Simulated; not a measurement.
# Pt3Gd, a composed functional: a self-consistent calculation at fixed positions

Program: an electronic-structure code (development build), plane waves with its own PAW datasets. The cell is a known structure type with other elements put in, then strained and with its atoms displaced. It was generated, and needn't be a real material.

## Input

Lengths are in Å, energies in eV and positions fractional. Keys for the starting density, mixing and convergence are left out.

```yaml
crystal:
  lattice:
    - [4.157817, -0.003763, 0.0005]
    - [-0.003763, 4.17629, 0.003175]
    - [0.0005, 0.003175, 4.169616]
  atoms:
    - { symbol: Pt, position: [0.007857, 0.488398, 0.520313] }
    - { symbol: Pt, position: [0.502425, 0.001554, 0.499243] }
    - { symbol: Pt, position: [0.511649, 0.476476, 0.007639] }
    - { symbol: Gd, position: [0.003495, 0.009945, 0.987486] }
kpoints:
  mp_grid: { grid: [4, 4, 4], shift: [0.0, 0.5, 0.5] }
magnetization:
  spin_polarized: false
scf:
  occupations: { method: fermi_dirac, width: 0.0204 }
  lower_state_search: standard
hamiltonian:
  pseudopotentials: { kind: paw }
  xc: { exchange: r2scan, correlation: pbe }
basis:
  ecutwfc: 500
```

## Result

- Free energy: -46944.8354 eV per cell, -11736.2088 eV per atom (its zero depends on the PAW datasets)
- Energy extrapolated to zero smearing: -46944.8277 eV per cell
- Valence electrons: 72
- k-points at the start of the run: 32
- Spin: not polarised

Electrons near each atom are the smooth valence density's integral over a sphere (radii in Å: Pt 1.40, Gd 1.40). The spheres may overlap, only waves up to 11 Å⁻¹ are summed, and the values aren't ionic charges.

| Atom | Electrons |
|---|---|
| Pt 1 | 16.98 |
| Pt 2 | 16.98 |
| Pt 3 | 16.98 |
| Gd 4 | 16.01 |

Long-wave Fourier components of the smooth valence density, as the integral over the cell of the density times exp(-iG·r), in electrons:

| h k l | d, Å | Re | Im |
|---|---|---|---|
| 0 1 0 | 4.176 | -0.40 | -4.00 |
| 0 0 1 | 4.170 | -0.51 | 2.08 |
| 1 0 0 | 4.158 | -0.54 | 0.25 |
| 0 1 1 | 2.953 | -0.36 | -1.46 |
| 1 -1 0 | 2.949 | -0.58 | -0.56 |
| 0 1 -1 | 2.949 | -0.52 | -1.27 |
| 1 0 1 | 2.945 | -0.16 | 3.67 |
| 1 1 0 | 2.944 | -0.45 | -0.07 |
| 1 0 -1 | 2.944 | -0.41 | -1.83 |
| 1 -1 -1 | 2.409 | 33.8 | -1.83 |
| 1 -1 1 | 2.407 | 33.2 | -3.39 |
| 1 1 1 | 2.406 | 33.8 | -0.88 |
| 1 1 -1 | 2.404 | 33.5 | 0.72 |
| 0 2 0 | 2.088 | 27.2 | 2.01 |

This state isn't known to be the ground state. Spin polarisation was switched off, and a magnetic state may lie much lower.
